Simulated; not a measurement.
# BiCm, PBE: a self-consistent calculation at fixed positions

Program: an electronic-structure code (development build), plane waves with its own PAW datasets. The cell is a known structure type with other elements put in, at an estimated volume. It was generated, and needn't be a real material.

## Input

Lengths are in Å, energies in eV and positions fractional. Keys for the starting density, mixing and convergence are left out.

```yaml
crystal:
  lattice:
    - [0.0, 3.110343, 3.110343]
    - [3.110343, 0.0, 3.110343]
    - [3.110343, 3.110343, 0.0]
  atoms:
    - { symbol: Bi, position: [0.0, 0.0, 0.0] }
    - { symbol: Cm, position: [0.5, 0.5, 0.5] }
kpoints:
  mp_grid: { grid: [5, 5, 5], shift: [0.0, 0.0, 0.0] }
magnetization:
  spin_polarized: false
scf:
  occupations: { method: fermi_dirac }
  lower_state_search: "off"
hamiltonian:
  pseudopotentials: { kind: paw }
  xc: pbe
basis:
  ecutwfc: 420
```

## Result

- Free energy: -28587.5096 eV per cell, -14293.7548 eV per atom (its zero depends on the PAW datasets)
- Energy extrapolated to zero smearing: -28587.1468 eV per cell
- Valence electrons: 33
- k-points at the start of the run: 10
- Spin: not polarised

Electrons near each atom are the smooth valence density's integral over a sphere (radii in Å: Bi 1.40, Cm 1.40). The spheres may overlap, only waves up to 11 Å⁻¹ are summed, and the values aren't ionic charges.

| Atom | Electrons |
|---|---|
| Bi 1 | 13.09 |
| Cm 2 | 15.50 |

Long-wave Fourier components of the smooth valence density, as its integral over the cell times exp(-iG·r), in electrons:

| h k l | d, Å | Re | Im |
|---|---|---|---|
| 0 1 0 | 3.591 | -1.87 | 0.00 |
| 1 0 0 | 3.591 | -1.87 | 0.00 |
| 0 0 1 | 3.591 | -1.87 | 0.00 |
| 1 1 1 | 3.591 | -1.87 | 0.00 |
| 0 1 1 | 3.110 | 18.2 | 0.00 |
| 1 0 1 | 3.110 | 18.2 | 0.00 |
| 1 1 0 | 3.110 | 18.2 | 0.00 |
| 1 -1 0 | 2.199 | 11.6 | 0.00 |
| 0 1 -1 | 2.199 | 11.6 | 0.00 |
| 1 0 -1 | 2.199 | 11.6 | 0.00 |
| 1 2 1 | 2.199 | 11.6 | 0.00 |
| 2 1 1 | 2.199 | 11.6 | 0.00 |
| 1 1 2 | 2.199 | 11.6 | 0.00 |
| 0 2 1 | 1.876 | -1.12 | 0.00 |

This state isn't known to be the ground state.
